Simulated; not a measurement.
# PtTb2Ni4Al6, r2SCAN: a self-consistent calculation at fixed positions

Program: an electronic-structure code (development build), plane waves with its own PAW datasets. The cell is a known structure type with other elements put in, then strained and with its atoms displaced. It was generated, and needn't be a real material.

## Input

Lengths are in Å, energies in eV and positions fractional. Keys for the starting density, mixing and convergence are left out.

```yaml
crystal:
  lattice:
    - [4.004687, -0.033614, 0.073018]
    - [-2.031454, 3.417367, -0.025932]
    - [-1.713318, 1.200293, 16.02102]
  atoms:
    - { symbol: Pt, position: [0.04538, 0.949292, 0.991451] }
    - { symbol: Tb, position: [0.424381, 0.572423, 0.303846] }
    - { symbol: Tb, position: [0.553702, 0.451363, 0.704658] }
    - { symbol: Ni, position: [0.159091, 0.849824, 0.399694] }
    - { symbol: Ni, position: [0.824945, 0.089174, 0.599588] }
    - { symbol: Al, position: [0.6808, 0.311897, 0.059834] }
    - { symbol: Al, position: [0.271584, 0.594019, 0.950768] }
    - { symbol: Al, position: [0.831667, 0.234111, 0.446552] }
    - { symbol: Al, position: [0.139574, 0.715559, 0.563748] }
    - { symbol: Ni, position: [0.737526, 0.242902, 0.21129] }
    - { symbol: Ni, position: [0.225146, 0.685602, 0.792145] }
    - { symbol: Al, position: [0.101186, 0.02626, 0.150592] }
    - { symbol: Al, position: [0.942732, 0.034782, 0.864925] }
kpoints:
  mp_grid: { grid: [5, 5, 2], shift: [0.5, 0.0, 0.0] }
magnetization:
  spin_polarized: false
scf:
  occupations: { method: methfessel_paxton, width: 0.0459 }
hamiltonian:
  pseudopotentials: { kind: paw }
  xc: r2scan
basis:
  ecutwfc: 500
```

## Result

- Free energy: -59064.3183 eV per cell, -4543.4091 eV per atom (its zero depends on the PAW datasets)
- Energy extrapolated to zero smearing: -59064.3180 eV per cell
- Valence electrons: 146
- k-points at the start of the run: 26
- Spin: not polarised

Electrons near each atom are the smooth valence density's integral over a sphere (radii in Å: Pt 1.40, Tb 1.40, Ni 1.38, Al 1.40). The spheres may overlap, only waves up to 11 Å⁻¹ are summed, and the values aren't ionic charges.

| Atom | Electrons |
|---|---|
| Pt 1 | 17.89 |
| Tb 2 | 16.94 |
| Tb 3 | 16.94 |
| Ni 4 | 17.88 |
| Ni 5 | 17.91 |
| Al 6 | 2.59 |
| Al 7 | 3.00 |
| Al 8 | 2.36 |
| Al 9 | 2.38 |
| Ni 10 | 17.86 |
| Ni 11 | 17.78 |
| Al 12 | 2.30 |
| Al 13 | 2.94 |

Long-wave Fourier components of the smooth valence density, as its integral over the cell times exp(-iG·r), in electrons:

| h k l | d, Å | Re | Im |
|---|---|---|---|
| 0 0 1 | 16.046 | -10.0 | 0.91 |
| 0 0 2 | 8.023 | -24.9 | 3.64 |
| 0 0 3 | 5.348 | 24.8 | 1.72 |
| 0 0 4 | 4.011 | 11.9 | 1.40 |
| 1 -1 -1 | 3.459 | 7.98 | -14.1 |
| 1 -1 0 | 3.454 | -8.23 | 0.00 |
| 1 0 0 | 3.424 | 5.83 | -4.43 |
| 0 1 0 | 3.390 | 4.16 | 7.73 |
| 1 0 -1 | 3.373 | 2.86 | -6.36 |
| 0 1 1 | 3.370 | -6.90 | -5.11 |
| 1 0 1 | 3.324 | 11.0 | -1.28 |
| 1 -1 -2 | 3.314 | 3.60 | -6.71 |
| 1 -1 1 | 3.299 | 0.03 | -1.98 |
| 0 1 -1 | 3.266 | 8.06 | 3.72 |

This state isn't known to be the ground state.
